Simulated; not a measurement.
# CdTi2O6La, r2SCAN: a self-consistent calculation at fixed positions

Program: an electronic-structure code (development build), plane waves with its own PAW datasets. The cell is a stack of two films. It was generated, and needn't be a real material.

## Input

Lengths are in Å, energies in eV and positions fractional. Keys for the starting density, mixing and convergence are left out.

```yaml
crystal:
  lattice:
    - [4.026281, 0.059473, -0.008984]
    - [-0.059473, -3.960774, -0.021067]
    - [-0.020046, 0.047002, 8.806189]
  atoms:
    - { symbol: Cd, position: [0.595312, 0.934505, 0.323665] }
    - { symbol: Ti, position: [0.095834, 0.443686, 0.107378], spin: 1.0 }
    - { symbol: O, position: [0.103086, 0.448849, 0.322677] }
    - { symbol: O, position: [0.096022, 0.942506, 0.111679] }
    - { symbol: O, position: [0.588066, 0.458876, 0.106795] }
    - { symbol: O, position: [0.271111, 0.083321, 0.585478] }
    - { symbol: O, position: [0.759979, 0.605318, 0.600208] }
    - { symbol: O, position: [0.283404, 0.60352, 0.824514] }
    - { symbol: Ti, position: [0.271185, 0.60853, 0.596355], spin: -1.0 }
    - { symbol: La, position: [0.771459, 0.073633, 0.842135] }
kpoints:
  mp_grid: { grid: [5, 5, 2], shift: [0.0, 0.0, 0.0] }
magnetization:
  spin_polarized: true
scf:
  occupations: { method: gaussian, width: 0.0189 }
hamiltonian:
  pseudopotentials: { kind: paw }
  xc: r2scan
basis:
  ecutwfc: 500
```

## Result

- Free energy: -22963.1823 eV per cell, -2296.3182 eV per atom (its zero depends on the PAW datasets)
- Energy extrapolated to zero smearing: -22963.1823 eV per cell
- Valence electrons: 91
- k-points at the start of the run: 26
- Spin: collinear
- Total spin moment of the cell: about -0.3 μB

Electrons near each atom are the smooth valence density's integral over a sphere (radii in Å: Cd 1.40, Ti 1.40, O 0.95, La 1.40). The spheres may overlap, only waves up to 11 Å⁻¹ are summed, and the values aren't ionic charges. The spin moments are the program's own, from other spheres that don't overlap.

| Atom | Electrons | Spin moment, μB |
|---|---|---|
| Cd 1 | 18.34 | 0.00 |
| Ti 2 | 11.62 | -0.08 |
| O 3 | 5.58 | 0.00 |
| O 4 | 5.70 | 0.01 |
| O 5 | 5.68 | 0.01 |
| O 6 | 5.69 | 0.01 |
| O 7 | 5.67 | 0.01 |
| O 8 | 5.63 | 0.01 |
| Ti 9 | 11.46 | -0.08 |
| La 10 | 8.02 | -0.04 |

Long-wave Fourier components of the smooth valence density, as its integral over the cell times exp(-iG·r), in electrons:

| h k l | d, Å | Re | Im |
|---|---|---|---|
| 0 0 1 | 8.806 | -4.39 | -10.7 |
| 0 0 2 | 4.403 | -7.32 | -10.3 |
| 1 0 0 | 4.025 | -3.62 | -7.17 |
| 0 1 0 | 3.959 | -4.03 | 8.70 |
| 1 0 -1 | 3.667 | 3.97 | -0.84 |
| 1 0 1 | 3.654 | 15.9 | 3.42 |
| 0 1 -1 | 3.626 | -3.08 | -1.65 |
| 0 1 1 | 3.597 | -6.56 | -14.8 |
| 1 0 -2 | 2.978 | 19.5 | 5.03 |
| 1 0 2 | 2.964 | -8.88 | -16.4 |
| 0 1 -2 | 2.960 | -5.94 | -20.8 |
| 0 0 3 | 2.935 | 5.31 | 4.44 |
| 0 1 2 | 2.928 | -7.63 | 15.6 |
| 1 -1 0 | 2.866 | -10.3 | 19.1 |

This state isn't known to be the ground state.
